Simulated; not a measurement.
# Mo2Br4, PBE: a self-consistent calculation at fixed positions

Program: an electronic-structure code (development build), plane waves with its own PAW datasets. The cell is a known structure type with other elements put in, at an estimated volume. It was generated, and needn't be a real material.

## Input

Lengths are in Å, energies in eV and positions fractional. Keys for the starting density, mixing and convergence are left out.

```yaml
crystal:
  lattice:
    - [6.443577, 0.0, 0.0]
    - [0.0, 7.144669, 0.0]
    - [0.0, 0.0, 3.762169]
  atoms:
    - { symbol: Mo, position: [0.0, 0.0, 0.0] }
    - { symbol: Mo, position: [0.5, 0.5, 0.5] }
    - { symbol: Br, position: [0.278, 0.362, 0.0] }
    - { symbol: Br, position: [0.722, 0.638, 0.0] }
    - { symbol: Br, position: [0.778, 0.138, 0.5] }
    - { symbol: Br, position: [0.222, 0.862, 0.5] }
kpoints:
  mp_grid: { grid: [3, 3, 5], shift: [0.5, 0.5, 0.0] }
magnetization:
  spin_polarized: false
scf:
  occupations: { method: fermi_dirac, width: 0.0422 }
  lower_state_search: "off"
hamiltonian:
  pseudopotentials: { kind: paw }
  xc: pbe
basis:
  ecutwfc: 420
```

## Result

- Free energy: -21042.8274 eV per cell, -3507.1379 eV per atom (its zero depends on the PAW datasets)
- Energy extrapolated to zero smearing: -21042.7933 eV per cell
- Valence electrons: 56
- k-points at the start of the run: 12
- Spin: not polarised

Electrons near each atom are the smooth valence density's integral over a sphere (radii in Å: Mo 1.40, Br 1.40). The spheres may overlap, only waves up to 11 Å⁻¹ are summed, and the values aren't ionic charges.

| Atom | Electrons |
|---|---|
| Mo 1 | 12.45 |
| Mo 2 | 12.45 |
| Br 3 | 6.14 |
| Br 4 | 6.14 |
| Br 5 | 6.14 |
| Br 6 | 6.14 |

Long-wave Fourier components of the smooth valence density, as its integral over the cell times exp(-iG·r), in electrons:

| h k l | d, Å | Re | Im |
|---|---|---|---|
| 1 1 0 | 4.785 | 23.7 | 0.00 |
| 1 -1 0 | 4.785 | 23.7 | 0.00 |
| 0 2 0 | 3.572 | 15.7 | 0.00 |
| 0 1 1 | 3.329 | 8.21 | 0.00 |
| 0 1 -1 | 3.329 | 8.21 | 0.00 |
| 1 0 1 | 3.249 | 14.3 | 0.00 |
| 1 0 -1 | 3.249 | 14.3 | 0.00 |
| 2 0 0 | 3.222 | 4.65 | 0.00 |
| 1 2 0 | 3.124 | 11.7 | 0.00 |
| 1 -2 0 | 3.124 | -11.7 | 0.00 |
| 1 1 1 | 2.958 | -8.18 | 0.00 |
| 1 1 -1 | 2.958 | -8.18 | 0.00 |
| 1 -1 1 | 2.958 | 8.18 | 0.00 |
| 1 -1 -1 | 2.958 | 8.18 | 0.00 |

This state isn't known to be the ground state.
